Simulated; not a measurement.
# N2LuSi2, LDA with spin-orbit coupling: a self-consistent calculation at fixed positions

Program: an electronic-structure code (development build), plane waves with its own PAW datasets. The cell is a known structure type with other elements put in, at an estimated volume. It was generated, and needn't be a real material.

## Input

Lengths are in Å, energies in eV and positions fractional. Keys for the starting density, mixing and convergence are left out.

```yaml
crystal:
  lattice:
    - [0.0, 3.899875, 0.0]
    - [3.899875, 0.0, 0.0]
    - [1.949937, 1.949937, -4.531284]
  atoms:
    - { symbol: "N", position: [0.75, 0.25, 0.5] }
    - { symbol: "N", position: [0.25, 0.75, 0.5] }
    - { symbol: Lu, position: [0.0, 0.0, 0.0] }
    - { symbol: Si, position: [0.375, 0.375, 0.25] }
    - { symbol: Si, position: [0.625, 0.625, 0.75] }
kpoints:
  mp_grid: { grid: [5, 5, 4], shift: [0.5, 0.5, 0.5] }
magnetization:
  noncollinear: true
  spin_orbit: true
scf:
  occupations: { method: fermi_dirac }
hamiltonian:
  pseudopotentials: { kind: paw_fr }
  xc: lda
basis:
  ecutwfc: 420
```

## Result

- Free energy: -16472.6040 eV per cell, -3294.5208 eV per atom (its zero depends on the PAW datasets)
- Energy extrapolated to zero smearing: -16472.5653 eV per cell
- Valence electrons: 43
- k-points at the start of the run: 30
- Spin: spinor wavefunctions, with every site's spin moment under 0.01 μB

Electrons near each atom are the smooth valence density's integral over a sphere (radii in Å: N 1.02, Lu 1.40, Si 1.40). The spheres may overlap, only waves up to 11 Å⁻¹ are summed, and the values aren't ionic charges.

| Atom | Electrons |
|---|---|
| N 1 | 4.60 |
| N 2 | 4.60 |
| Lu 3 | 22.87 |
| Si 4 | 3.44 |
| Si 5 | 3.44 |

Long-wave Fourier components of the smooth valence density, as its integral over the cell times exp(-iG·r), in electrons:

| h k l | d, Å | Re | Im |
|---|---|---|---|
| 0 0 1 | 4.531 | 12.4 | 0.00 |
| 0 1 0 | 3.582 | 16.5 | 0.00 |
| 1 0 0 | 3.582 | 16.5 | 0.00 |
| 0 1 1 | 3.582 | 16.5 | 0.00 |
| 1 0 1 | 3.582 | 16.5 | 0.00 |
| 1 1 1 | 2.758 | 11.5 | 0.00 |
| 1 -1 0 | 2.758 | 11.5 | 0.00 |
| 0 1 2 | 2.388 | 15.1 | 0.00 |
| 0 1 -1 | 2.388 | 15.1 | 0.00 |
| 1 0 -1 | 2.388 | 15.1 | 0.00 |
| 1 0 2 | 2.388 | 15.1 | 0.00 |
| 1 1 0 | 2.356 | 19.8 | 0.00 |
| 1 -1 1 | 2.356 | 19.8 | 0.00 |
| 1 -1 -1 | 2.356 | 19.8 | 0.00 |

This state isn't known to be the ground state.
